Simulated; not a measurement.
# Bi2Te2S, r2SCAN with spin-orbit coupling: a self-consistent calculation at fixed positions

Program: an electronic-structure code (development build), plane waves with its own PAW datasets. The cell matches entry 1011150 of the Crystallography Open Database, at 1.015 times its volume per atom.

## Input

Lengths are in Å, energies in eV and positions fractional. Keys for the starting density, mixing and convergence are left out.

```yaml
crystal:
  lattice:
    - [0.908354, -4.24251, 0.0]
    - [0.908354, -2.024011, -3.72858]
    - [9.453252, 4.24251, 0.0]
  atoms:
    - { symbol: Bi, position: [0.784, 0.608, 0.176] }
    - { symbol: Bi, position: [0.216, 0.392, 0.824] }
    - { symbol: Te, position: [0.576, 0.212, 0.364] }
    - { symbol: Te, position: [0.424, 0.788, 0.636] }
    - { symbol: S, position: [0.0, 0.0, 0.0] }
kpoints:
  mp_grid: { grid: [5, 5, 2], shift: [0.5, 0.0, 0.5] }
magnetization:
  noncollinear: true
  spin_orbit: true
scf:
  occupations: { method: fermi_dirac, width: 0.0124 }
hamiltonian:
  pseudopotentials: { kind: paw_fr }
  xc: r2scan
basis:
  ecutwfc: 500
```

## Result

- Free energy: -39628.2628 eV per cell, -7925.6526 eV per atom (its zero depends on the PAW datasets)
- Energy extrapolated to zero smearing: -39628.2628 eV per cell
- Valence electrons: 68
- k-points at the start of the run: 15
- Spin: spinor wavefunctions, with every site's spin moment under 0.01 μB

Electrons near each atom are the smooth valence density's integral over a sphere (radii in Å: Bi 1.40, Te 1.40, S 1.32). The spheres may overlap, only waves up to 11 Å⁻¹ are summed, and the values aren't ionic charges.

| Atom | Electrons |
|---|---|
| Bi 1 | 12.65 |
| Bi 2 | 12.65 |
| Te 3 | 14.01 |
| Te 4 | 14.01 |
| S 5 | 5.18 |

Long-wave Fourier components of the smooth valence density, as its integral over the cell times exp(-iG·r), in electrons:

| h k l | d, Å | Re | Im |
|---|---|---|---|
| 0 0 1 | 10.054 | -1.75 | 0.00 |
| 0 0 2 | 5.027 | -12.8 | 0.00 |
| 0 1 0 | 3.729 | -6.10 | 0.00 |
| 1 1 0 | 3.729 | -6.10 | 0.00 |
| 1 0 -1 | 3.729 | -6.10 | 0.00 |
| 0 1 1 | 3.646 | -11.9 | 0.00 |
| 1 0 0 | 3.646 | -11.9 | 0.00 |
| 1 1 -1 | 3.646 | -11.9 | 0.00 |
| 1 1 1 | 3.363 | -0.91 | 0.00 |
| 0 1 -1 | 3.363 | -0.91 | 0.00 |
| 1 0 -2 | 3.363 | -0.91 | 0.00 |
| 0 0 3 | 3.351 | 3.17 | 0.00 |
| 0 1 2 | 3.189 | 37.4 | 0.00 |
| 1 1 -2 | 3.189 | 37.4 | 0.00 |

This state isn't known to be the ground state.
